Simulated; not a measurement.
# TeSn, r2SCAN0: a self-consistent calculation at fixed positions

Program: an electronic-structure code (development build), plane waves with its own PAW datasets. The cell is strained, with displaced atoms. It was generated, and needn't be a real material.

## Input

Lengths are in Å, energies in eV and positions fractional. Keys for the starting density, mixing and convergence are left out.

```yaml
crystal:
  lattice:
    - [0.010229, 3.128069, 3.151283]
    - [3.168908, -0.001064, 3.162576]
    - [3.139932, 3.110386, 0.027913]
  atoms:
    - { symbol: Te, position: [0.448853, 0.40755, 0.571065] }
    - { symbol: Sn, position: [0.992783, 0.984218, 0.054177] }
kpoints:
  mp_grid: { grid: [3, 3, 3], shift: [0, 0, 0] }
magnetization:
  spin_polarized: false
scf:
  occupations: { method: fermi_dirac }
hamiltonian:
  pseudopotentials: { kind: paw }
  xc: r2scan0
basis:
  ecutwfc: 500
```

## Result

The hybrid ran on the mesh above. Its free energy and density were then corrected to a 5×5×5 mesh, by adding the change that an r2SCAN run showed between the two meshes.

- Free energy: -13033.6939 eV per cell, -6516.8470 eV per atom (its zero depends on the PAW datasets)
- Valence electrons: 30
- k-points at the start of the run: 14
- Spin: not polarised

Electrons near each atom are the smooth valence density's integral over a sphere (radii in Å: Te 1.40, Sn 1.40). The spheres may overlap, only waves up to 11 Å⁻¹ are summed, and the values aren't ionic charges.

| Atom | Electrons |
|---|---|
| Te 1 | 14.16 |
| Sn 2 | 12.12 |

Long-wave Fourier components of the smooth valence density, as its integral over the cell times exp(-iG·r), in electrons:

| h k l | d, Å | Re | Im |
|---|---|---|---|
| 0 1 0 | 3.638 | 0.21 | -5.02 |
| 1 1 1 | 3.637 | -0.58 | -6.56 |
| 1 0 0 | 3.621 | -0.98 | -3.00 |
| 0 0 1 | 3.594 | -0.99 | 1.57 |
| 0 1 1 | 3.149 | 17.9 | -0.67 |
| 1 1 0 | 3.143 | 14.4 | 8.98 |
| 1 0 1 | 3.120 | 17.7 | -3.63 |
| 1 2 1 | 2.239 | 9.49 | 5.36 |
| 1 -1 0 | 2.223 | 12.6 | -2.08 |
| 2 1 1 | 2.220 | 10.7 | 3.91 |
| 1 0 -1 | 2.211 | 10.4 | 6.96 |
| 1 1 2 | 2.210 | 11.9 | -2.97 |
| 0 1 -1 | 2.208 | 8.86 | 8.34 |
| 0 2 1 | 1.906 | 0.68 | -4.34 |

This state isn't known to be the ground state.
